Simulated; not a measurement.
# Hf2Co4Sn3Mn2W, a composed functional: a self-consistent calculation at fixed positions

Program: an electronic-structure code (development build), plane waves with its own PAW datasets. The cell is a stack of two films. It was generated, and needn't be a real material.

## Input

Lengths are in Å, energies in eV and positions fractional. Keys for the starting density, mixing and convergence are left out.

```yaml
crystal:
  lattice:
    - [4.365633, -0.017926, 0.043164]
    - [-0.017926, 4.380864, 0.007436]
    - [0.099266, 0.017101, 10.16192]
  atoms:
    - { symbol: Hf, position: [0.6226, 0.289901, 0.067522] }
    - { symbol: Hf, position: [0.102666, 0.794162, 0.391865] }
    - { symbol: Co, position: [0.089126, 0.315707, 0.237399] }
    - { symbol: Co, position: [0.557928, 0.834608, 0.53456] }
    - { symbol: Co, position: [0.583474, 0.83269, 0.221299] }
    - { symbol: Co, position: [0.075964, 0.307208, 0.532006] }
    - { symbol: Sn, position: [0.109939, 0.807765, 0.075982] }
    - { symbol: Sn, position: [0.609473, 0.334189, 0.383293] }
    - { symbol: Mn, position: [0.357083, 0.510832, 0.87833] }
    - { symbol: Mn, position: [0.845976, 0.022867, 0.883006] }
    - { symbol: W, position: [0.80923, 0.505541, 0.712376] }
    - { symbol: Sn, position: [0.339016, 0.020674, 0.705547] }
kpoints:
  mp_grid: { grid: [4, 4, 2], shift: [0.5, 0.5, 0.5] }
magnetization:
  spin_polarized: false
scf:
  occupations: { method: fermi_dirac }
  lower_state_search: "off"
hamiltonian:
  pseudopotentials: { kind: paw }
  xc: { exchange: rpw86, correlation: lda }
basis:
  ecutwfc: 420
```

## Result

- Free energy: -89307.9129 eV per cell, -7442.3261 eV per atom (its zero depends on the PAW datasets)
- Energy extrapolated to zero smearing: -89307.6878 eV per cell
- Valence electrons: 206
- k-points at the start of the run: 16
- Spin: not polarised

Electrons near each atom are the smooth valence density's integral over a sphere (radii in Å: Hf 1.40, Co 1.39, Sn 1.40, Mn 1.40, W 1.40). The spheres may overlap, only waves up to 11 Å⁻¹ are summed, and the values aren't ionic charges.

| Atom | Electrons |
|---|---|
| Hf 1 | 24.27 |
| Hf 2 | 24.22 |
| Co 3 | 16.89 |
| Co 4 | 17.25 |
| Co 5 | 16.90 |
| Co 6 | 17.11 |
| Sn 7 | 12.60 |
| Sn 8 | 12.60 |
| Mn 9 | 14.65 |
| Mn 10 | 14.70 |
| W 11 | 12.36 |
| Sn 12 | 12.73 |

Long-wave Fourier components of the smooth valence density, as its integral over the cell times exp(-iG·r), in electrons:

| h k l | d, Å | Re | Im |
|---|---|---|---|
| 0 0 1 | 10.160 | -8.31 | -21.5 |
| 0 0 2 | 5.080 | 8.12 | 2.08 |
| 0 1 0 | 4.381 | 2.90 | -3.15 |
| 1 0 0 | 4.365 | -1.89 | 1.04 |
| 1 0 1 | 4.039 | -15.1 | 9.85 |
| 0 1 1 | 4.028 | -0.25 | -17.0 |
| 0 1 -1 | 4.018 | -7.07 | -16.2 |
| 1 0 -1 | 3.982 | -12.2 | 20.2 |
| 0 0 3 | 3.387 | -13.4 | -5.35 |
| 1 0 2 | 3.343 | 8.74 | 18.6 |
| 0 1 2 | 3.323 | -13.2 | -5.62 |
| 0 1 -2 | 3.312 | 14.7 | -1.01 |
| 1 0 -2 | 3.279 | -11.6 | -12.3 |
| 1 -1 0 | 3.105 | -13.2 | 6.57 |

This state isn't known to be the ground state.
